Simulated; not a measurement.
# Pt4P7, PBE: a self-consistent calculation at fixed positions

Program: an electronic-structure code (development build), plane waves with its own PAW datasets. The cell is a crystal's, with a point defect. It was generated, and needn't be a real material. It carries a charge of +1 e.

## Input

Lengths are in Å, energies in eV and positions fractional. Keys for the starting density, mixing and convergence are left out.

```yaml
crystal:
  lattice:
    - [5.675645, 0.010193, 0.111556]
    - [0.010193, 5.996353, -0.054872]
    - [0.111556, -0.054872, 5.472413]
  atoms:
    - { symbol: Pt, position: [0.025414, 0.023127, 0.002122] }
    - { symbol: Pt, position: [0.511895, 0.000427, 0.517033] }
    - { symbol: Pt, position: [0.520519, 0.525849, 0.978017] }
    - { symbol: Pt, position: [0.021881, 0.481406, 0.53963] }
    - { symbol: P, position: [0.126127, 0.613412, 0.855203] }
    - { symbol: P, position: [0.873972, 0.116805, 0.610784] }
    - { symbol: P, position: [0.594234, 0.891224, 0.105284] }
    - { symbol: P, position: [0.62474, 0.61024, 0.628513] }
    - { symbol: P, position: [0.89759, 0.401531, 0.146672] }
    - { symbol: P, position: [0.121479, 0.917842, 0.395453] }
    - { symbol: P, position: [0.385983, 0.156812, 0.924276] }
kpoints:
  mp_grid: { grid: [3, 3, 4], shift: [0.5, 0.0, 0.0] }
magnetization:
  spin_polarized: false
scf:
  occupations: { method: gaussian, width: 0.2843 }
  lower_state_search: "off"
hamiltonian:
  pseudopotentials: { kind: paw }
  xc: pbe
total_charge: 1
basis:
  ecutwfc: 420
```

## Result

- Free energy: -55396.7780 eV per cell, -5036.0707 eV per atom (its zero depends on the PAW datasets)
- Energy extrapolated to zero smearing: -55396.7120 eV per cell
- Valence electrons: 106
- k-points at the start of the run: 19
- Spin: not polarised

Electrons near each atom are the smooth valence density's integral over a sphere (radii in Å: Pt 1.40, P 1.39). The spheres may overlap, only waves up to 11 Å⁻¹ are summed, and the values aren't ionic charges.

| Atom | Electrons |
|---|---|
| Pt 1 | 17.26 |
| Pt 2 | 17.22 |
| Pt 3 | 17.45 |
| Pt 4 | 17.47 |
| P 5 | 5.34 |
| P 6 | 5.08 |
| P 7 | 4.77 |
| P 8 | 4.93 |
| P 9 | 4.64 |
| P 10 | 4.79 |
| P 11 | 4.97 |

Long-wave Fourier components of the smooth valence density, as the integral over the cell of the density times exp(-iG·r), in electrons:

| h k l | d, Å | Re | Im |
|---|---|---|---|
| 0 1 0 | 5.995 | 2.57 | -0.35 |
| 1 0 0 | 5.672 | 2.30 | 0.45 |
| 0 0 1 | 5.468 | 2.78 | 9.41 |
| 1 1 0 | 4.129 | -1.96 | -9.34 |
| 1 -1 0 | 4.112 | -2.02 | 4.53 |
| 0 1 -1 | 4.080 | -2.21 | 6.41 |
| 1 0 1 | 4.018 | -1.35 | -2.89 |
| 0 1 1 | 4.002 | -1.60 | -5.65 |
| 1 0 -1 | 3.860 | -3.10 | -0.23 |
| 1 -1 1 | 3.355 | 40.3 | -4.52 |
| 1 1 1 | 3.321 | 35.9 | -7.64 |
| 1 1 -1 | 3.270 | 39.9 | -4.13 |
| 1 -1 -1 | 3.222 | 41.7 | -2.54 |
| 0 2 0 | 2.998 | 43.9 | -6.02 |

This state isn't known to be the ground state.
